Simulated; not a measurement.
# H6Lu2Eu2, r2SCAN +U: a self-consistent calculation at fixed positions

Program: an electronic-structure code (development build), plane waves with its own PAW datasets. The cell is a known structure type with other elements put in, at an estimated volume. It was generated, and needn't be a real material.

## Input

Lengths are in Å, energies in eV and positions fractional. Keys for the starting density, mixing and convergence are left out.

```yaml
crystal:
  lattice:
    - [4.05296325, 4.05296325, 0.0]
    - [0.0, 4.05296325, 4.05296325]
    - [4.05296325, 0.0, 4.05296325]
  atoms:
    - { symbol: H, position: [0.25, 0.75, 0.25] }
    - { symbol: H, position: [0.75, 0.25, 0.75] }
    - { symbol: H, position: [0.25, 0.25, 0.75] }
    - { symbol: H, position: [0.75, 0.75, 0.25] }
    - { symbol: H, position: [0.25, 0.75, 0.75] }
    - { symbol: H, position: [0.75, 0.25, 0.25] }
    - { symbol: Lu, position: [0.0, 0.0, 0.0] }
    - { symbol: Lu, position: [0.5, 0.5, 0.5] }
    - { symbol: Eu, position: [0.25, 0.25, 0.25] }
    - { symbol: Eu, position: [0.75, 0.75, 0.75] }
kpoints:
  mp_grid: { grid: [4, 4, 4], shift: [0.0, 0.0, 0.0] }
magnetization:
  spin_polarized: true
scf:
  occupations: { method: methfessel_paxton, width: 0.0267 }
hamiltonian:
  pseudopotentials: { kind: paw }
  xc: r2scan
  hubbard:
    projectors: all-electron-ortho-atomic
    sites: [{ species: Eu, l: f, u_eff: 5.71 }]
basis:
  ecutwfc: 500
```

## Result

- Free energy: -47146.8776 eV per cell, -4714.6878 eV per atom (its zero depends on the PAW datasets)
- Energy extrapolated to zero smearing: -47146.8773 eV per cell
- Valence electrons: 90
- k-points at the start of the run: 8
- Spin: collinear
- Total spin moment of the cell: about 16.0 μB

Electrons near each atom are the smooth valence density's integral over a sphere (radii in Å: H 0.66, Lu 1.40, Eu 1.40). The spheres may overlap, only waves up to 11 Å⁻¹ are summed, and the values aren't ionic charges. The spin moments are the program's own, from other spheres that don't overlap.

| Atom | Electrons | Spin moment, μB |
|---|---|---|
| H 1 | 0.70 | 0.00 |
| H 2 | 0.70 | 0.00 |
| H 3 | 0.70 | 0.00 |
| H 4 | 0.70 | 0.00 |
| H 5 | 0.70 | 0.00 |
| H 6 | 0.70 | 0.00 |
| Lu 7 | 23.12 | 0.07 |
| Lu 8 | 23.12 | 0.07 |
| Eu 9 | 14.91 | 7.02 |
| Eu 10 | 14.91 | 7.02 |

Long-wave Fourier components of the smooth valence density, as its integral over the cell times exp(-iG·r), in electrons:

| h k l | d, Å | Re | Im |
|---|---|---|---|
| 0 1 1 | 4.053 | 17.2 | 0.00 |
| 1 0 1 | 4.053 | 17.2 | 0.00 |
| 1 1 0 | 4.053 | 17.2 | 0.00 |
| 0 1 -1 | 2.866 | 50.8 | 0.00 |
| 1 0 -1 | 2.866 | 50.8 | 0.00 |
| 1 1 2 | 2.866 | 50.8 | 0.00 |
| 1 2 1 | 2.866 | 50.8 | 0.00 |
| 1 -1 0 | 2.866 | 50.8 | 0.00 |
| 2 1 1 | 2.866 | 50.8 | 0.00 |
| 0 0 2 | 2.340 | 10.3 | 0.00 |
| 0 2 0 | 2.340 | 10.3 | 0.00 |
| 2 0 0 | 2.340 | 10.3 | 0.00 |
| 2 2 2 | 2.340 | 10.3 | 0.00 |
| 0 2 2 | 2.026 | 41.2 | 0.00 |

This state isn't known to be the ground state.
